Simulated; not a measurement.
# O8S2Cd2, a composed functional: a self-consistent calculation at fixed positions

Program: an electronic-structure code (development build), plane waves with its own PAW datasets. The cell matches entry 8103529 of the Crystallography Open Database, at 1.012 times its volume per atom.

## Input

Lengths are in Å, energies in eV and positions fractional. Keys for the starting density, mixing and convergence are left out.

```yaml
crystal:
  lattice:
    - [4.717651, 0.0, 0.0]
    - [0.0, 4.738637, 0.0]
    - [0.0, 0.0, 6.584949]
  atoms:
    - { symbol: O, position: [0.36, 0.6703, 0.0] }
    - { symbol: O, position: [0.64, 0.1703, 0.5] }
    - { symbol: S, position: [0.6657, 0.7306, 0.0] }
    - { symbol: S, position: [0.3343, 0.2306, 0.5] }
    - { symbol: O, position: [0.7009, 0.0421, 0.0] }
    - { symbol: O, position: [0.2991, 0.5421, 0.5] }
    - { symbol: Cd, position: [0.14161, 0.25, 0.0] }
    - { symbol: Cd, position: [0.85839, 0.75, 0.5] }
    - { symbol: O, position: [0.8052, 0.6013, 0.1798] }
    - { symbol: O, position: [0.8052, 0.6013, 0.8202] }
    - { symbol: O, position: [0.1948, 0.1013, 0.6798] }
    - { symbol: O, position: [0.1948, 0.1013, 0.3202] }
kpoints:
  mp_grid: { grid: [4, 4, 3], shift: [0.0, 0.0, 0.0] }
magnetization:
  spin_polarized: false
scf:
  occupations: { method: fermi_dirac }
  lower_state_search: "off"
hamiltonian:
  pseudopotentials: { kind: paw }
  xc:
    exchange: { pbe: { weight: 1.0, kappa: 1.132, mu: 0.1779 } }
    correlation: { pbe: { weight: 1.0, beta: 0.0858 } }
basis:
  ecutwfc: 420
```

## Result

- Free energy: -22729.9651 eV per cell, -1894.1638 eV per atom (its zero depends on the PAW datasets)
- Energy extrapolated to zero smearing: -22729.9651 eV per cell
- Valence electrons: 100
- k-points at the start of the run: 18
- Spin: not polarised

Electrons near each atom are the smooth valence density's integral over a sphere (radii in Å: O 0.95, S 1.32, Cd 1.40). The spheres may overlap, only waves up to 11 Å⁻¹ are summed, and the values aren't ionic charges.

| Atom | Electrons |
|---|---|
| O 1 | 5.95 |
| O 2 | 5.95 |
| S 3 | 10.12 |
| S 4 | 10.12 |
| O 5 | 5.92 |
| O 6 | 5.92 |
| Cd 7 | 18.55 |
| Cd 8 | 18.55 |
| O 9 | 5.94 |
| O 10 | 5.94 |
| O 11 | 5.94 |
| O 12 | 5.94 |

Long-wave Fourier components of the smooth valence density, as its integral over the cell times exp(-iG·r), in electrons:

| h k l | d, Å | Re | Im |
|---|---|---|---|
| 1 0 0 | 4.718 | 14.1 | 0.00 |
| 0 1 1 | 3.846 | -2.82 | -12.9 |
| 0 1 -1 | 3.846 | -2.82 | -12.9 |
| 1 0 1 | 3.835 | 0.00 | -8.34 |
| 1 0 -1 | 3.835 | 0.00 | -8.34 |
| 1 1 0 | 3.343 | -28.5 | -2.64 |
| 1 -1 0 | 3.343 | 28.5 | -2.64 |
| 0 0 2 | 3.292 | 40.3 | 0.00 |
| 1 1 1 | 2.981 | -1.72 | -21.8 |
| 1 1 -1 | 2.981 | -1.72 | -21.8 |
| 1 -1 1 | 2.981 | -1.72 | 21.8 |
| 1 -1 -1 | 2.981 | -1.72 | 21.8 |
| 1 0 2 | 2.700 | 2.48 | 0.00 |
| 1 0 -2 | 2.700 | 2.48 | 0.00 |

This state isn't known to be the ground state.
